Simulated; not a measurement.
# Ti2Cl4, r2SCAN: a self-consistent calculation at fixed positions

Program: an electronic-structure code (development build), plane waves with its own PAW datasets. The cell is a known structure type with other elements put in, at an estimated volume. It was generated, and needn't be a real material.

## Input

Lengths are in Å, energies in eV and positions fractional. Keys for the starting density, mixing and convergence are left out.

```yaml
crystal:
  lattice:
    - [1.839984, 3.186942, 0.0]
    - [-1.839984, 3.186942, 0.0]
    - [0.0, -4.249256, 11.873162]
  atoms:
    - { symbol: Ti, position: [0.0, 0.0, 0.0], spin: 1.0 }
    - { symbol: Ti, position: [0.0, 0.0, 0.5], spin: 1.0 }
    - { symbol: Cl, position: [0.58793, 0.58794, 0.3819] }
    - { symbol: Cl, position: [0.58793, 0.58794, 0.8819] }
    - { symbol: Cl, position: [0.41207, 0.41206, 0.1181] }
    - { symbol: Cl, position: [0.41207, 0.41206, 0.6181] }
kpoints:
  mp_grid: { grid: [6, 6, 2], shift: [0.0, 0.0, 0.0] }
magnetization:
  spin_polarized: true
scf:
  occupations: { method: gaussian, width: 0.0489 }
hamiltonian:
  pseudopotentials: { kind: paw }
  xc: r2scan
basis:
  ecutwfc: 500
```

## Result

- Free energy: -9353.3084 eV per cell, -1558.8847 eV per atom (its zero depends on the PAW datasets)
- Energy extrapolated to zero smearing: -9353.3084 eV per cell
- Valence electrons: 52
- k-points at the start of the run: 26
- Spin: collinear
- Total spin moment of the cell: about 4.0 μB

Electrons near each atom are the smooth valence density's integral over a sphere (radii in Å: Ti 1.40, Cl 1.28). The spheres may overlap, only waves up to 11 Å⁻¹ are summed, and the values aren't ionic charges. The spin moments are the program's own, from other spheres that don't overlap.

| Atom | Electrons | Spin moment, μB |
|---|---|---|
| Ti 1 | 10.77 | 1.54 |
| Ti 2 | 10.77 | 1.54 |
| Cl 3 | 6.30 | 0.02 |
| Cl 4 | 6.30 | 0.02 |
| Cl 5 | 6.30 | 0.02 |
| Cl 6 | 6.30 | 0.02 |

Long-wave Fourier components of the smooth valence density, as its integral over the cell times exp(-iG·r), in electrons:

| h k l | d, Å | Re | Im |
|---|---|---|---|
| 0 0 2 | 5.937 | 22.5 | 0.00 |
| 0 1 0 | 3.137 | 2.38 | 0.00 |
| 1 0 0 | 3.137 | 2.38 | 0.00 |
| 1 1 -2 | 3.137 | 2.38 | 0.00 |
| 0 1 -2 | 3.001 | 20.8 | 0.00 |
| 1 0 -2 | 3.001 | 20.8 | 0.00 |
| 1 1 0 | 3.001 | 20.8 | 0.00 |
| 0 0 4 | 2.968 | 1.14 | 0.00 |
| 0 1 2 | 2.591 | 6.38 | 0.00 |
| 1 0 2 | 2.591 | 6.38 | 0.00 |
| 1 1 -4 | 2.591 | 6.38 | 0.00 |
| 0 1 -4 | 2.375 | 20.6 | 0.00 |
| 1 0 -4 | 2.375 | 20.6 | 0.00 |
| 1 1 2 | 2.375 | 20.6 | 0.00 |

This state isn't known to be the ground state.
